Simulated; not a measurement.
# Sc, r2SCAN: a self-consistent calculation at fixed positions

Program: an electronic-structure code (development build), plane waves with its own PAW datasets. The system is an isolated atom, molecule or cluster in a periodic box.

## Input

Lengths are in Å, energies in eV and positions fractional. Keys for the starting density, mixing and convergence are left out.

```yaml
crystal:
  lattice:
    - [11.116412, 0.0, 0.0]
    - [0.0, 9.143145, 0.0]
    - [0.0, 0.0, 10.525996]
  atoms:
    - { symbol: Sc, position: [0.797054, 0.854216, 0.513232] }
kpoints:
  mp_grid: { grid: [1, 1, 1], shift: [0.0, 0.0, 0.0] }
magnetization:
  spin_polarized: false
scf:
  occupations: { method: fermi_dirac }
  lower_state_search: "off"
hamiltonian:
  pseudopotentials: { kind: paw }
  xc: r2scan
basis:
  ecutwfc: 500
```

## Result

- Free energy: -2135.9712 eV per cell, -2135.9712 eV per atom (its zero depends on the PAW datasets)
- Energy extrapolated to zero smearing: -2135.8087 eV per cell
- Valence electrons: 11
- k-points at the start of the run: 1
- Spin: not polarised

Electrons near each atom are the smooth valence density's integral over a sphere (radii in Å: Sc 1.40). The spheres may overlap, only waves up to 11 Å⁻¹ are summed, and the values aren't ionic charges.

| Atom | Electrons |
|---|---|
| Sc 1 | 9.16 |

Long-wave Fourier components of the smooth valence density, as its integral over the cell times exp(-iG·r), in electrons:

| h k l | d, Å | Re | Im |
|---|---|---|---|
| 1 0 0 | 11.116 | 3.01 | 9.87 |
| 0 0 1 | 10.526 | -10.2 | 0.85 |
| 0 1 0 | 9.143 | 6.10 | 7.94 |
| 1 0 1 | 7.643 | -3.58 | -8.99 |
| 1 0 -1 | 7.643 | -2.04 | -9.46 |
| 1 1 0 | 7.061 | -5.51 | 7.71 |
| 1 -1 0 | 7.061 | 8.87 | 3.33 |
| 0 1 1 | 6.903 | -6.34 | -6.97 |
| 0 1 -1 | 6.903 | -5.10 | -7.92 |
| 1 1 1 | 5.864 | 4.59 | -7.70 |
| 1 1 -1 | 5.864 | 5.80 | -6.83 |
| 1 -1 1 | 5.864 | -8.62 | -2.44 |
| 1 -1 -1 | 5.864 | -8.10 | -3.84 |
| 2 0 0 | 5.558 | -7.31 | 4.91 |

This state isn't known to be the ground state.
